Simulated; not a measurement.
# PS, r2SCAN: a self-consistent calculation at fixed positions

Program: an electronic-structure code (development build), plane waves with its own PAW datasets. The system is an isolated atom, molecule or cluster in a periodic box.

## Input

Lengths are in Å, energies in eV and positions fractional. Keys for the starting density, mixing and convergence are left out.

```yaml
crystal:
  lattice:
    - [9.432911, 0.0, 0.0]
    - [0.0, 9.447785, 0.0]
    - [0.0, 0.0, 11.134338]
  atoms:
    - { symbol: P, position: [0.475671935, 0.471293448, 0.41948147], spin: 1.0 }
    - { symbol: S, position: [0.524328065, 0.528706552, 0.58051853] }
kpoints:
  mp_grid: { grid: [1, 1, 1], shift: [0.0, 0.0, 0.0] }
magnetization:
  spin_polarized: true
scf:
  occupations: { method: fermi_dirac }
hamiltonian:
  pseudopotentials: { kind: paw }
  xc: r2scan
basis:
  ecutwfc: 500
```

## Result

- Free energy: -1663.2625 eV per cell, -831.6312 eV per atom (its zero depends on the PAW datasets)
- Energy extrapolated to zero smearing: -1663.1931 eV per cell
- Valence electrons: 11
- k-points at the start of the run: 1
- Spin: collinear
- Total spin moment of the cell: about 1.0 μB

Electrons near each atom are the smooth valence density's integral over a sphere (radii in Å: P 1.39, S 1.32). The spheres may overlap, only waves up to 11 Å⁻¹ are summed, and the values aren't ionic charges. The spin moments are the program's own, from other spheres that don't overlap.

| Atom | Electrons | Spin moment, μB |
|---|---|---|
| P 1 | 4.42 | 0.22 |
| S 2 | 5.35 | 0.10 |

Long-wave Fourier components of the smooth valence density, as its integral over the cell times exp(-iG·r), in electrons:

| h k l | d, Å | Re | Im |
|---|---|---|---|
| 0 0 1 | 11.134 | -8.98 | 0.55 |
| 0 1 0 | 9.448 | -9.80 | 0.20 |
| 1 0 0 | 9.433 | -9.84 | 0.17 |
| 0 1 1 | 7.204 | 7.21 | -0.72 |
| 0 1 -1 | 7.204 | 8.80 | 0.35 |
| 1 0 1 | 7.197 | 7.37 | -0.69 |
| 1 0 -1 | 7.197 | 8.71 | 0.38 |
| 1 1 0 | 6.675 | 8.53 | -0.36 |
| 1 -1 0 | 6.675 | 9.02 | 0.03 |
| 1 1 1 | 5.725 | -5.67 | 0.83 |
| 1 1 -1 | 5.725 | -8.29 | -0.18 |
| 1 -1 1 | 5.725 | -7.49 | 0.50 |
| 1 -1 -1 | 5.725 | -7.27 | -0.55 |
| 0 0 2 | 5.567 | 4.46 | -0.96 |

This state isn't known to be the ground state.
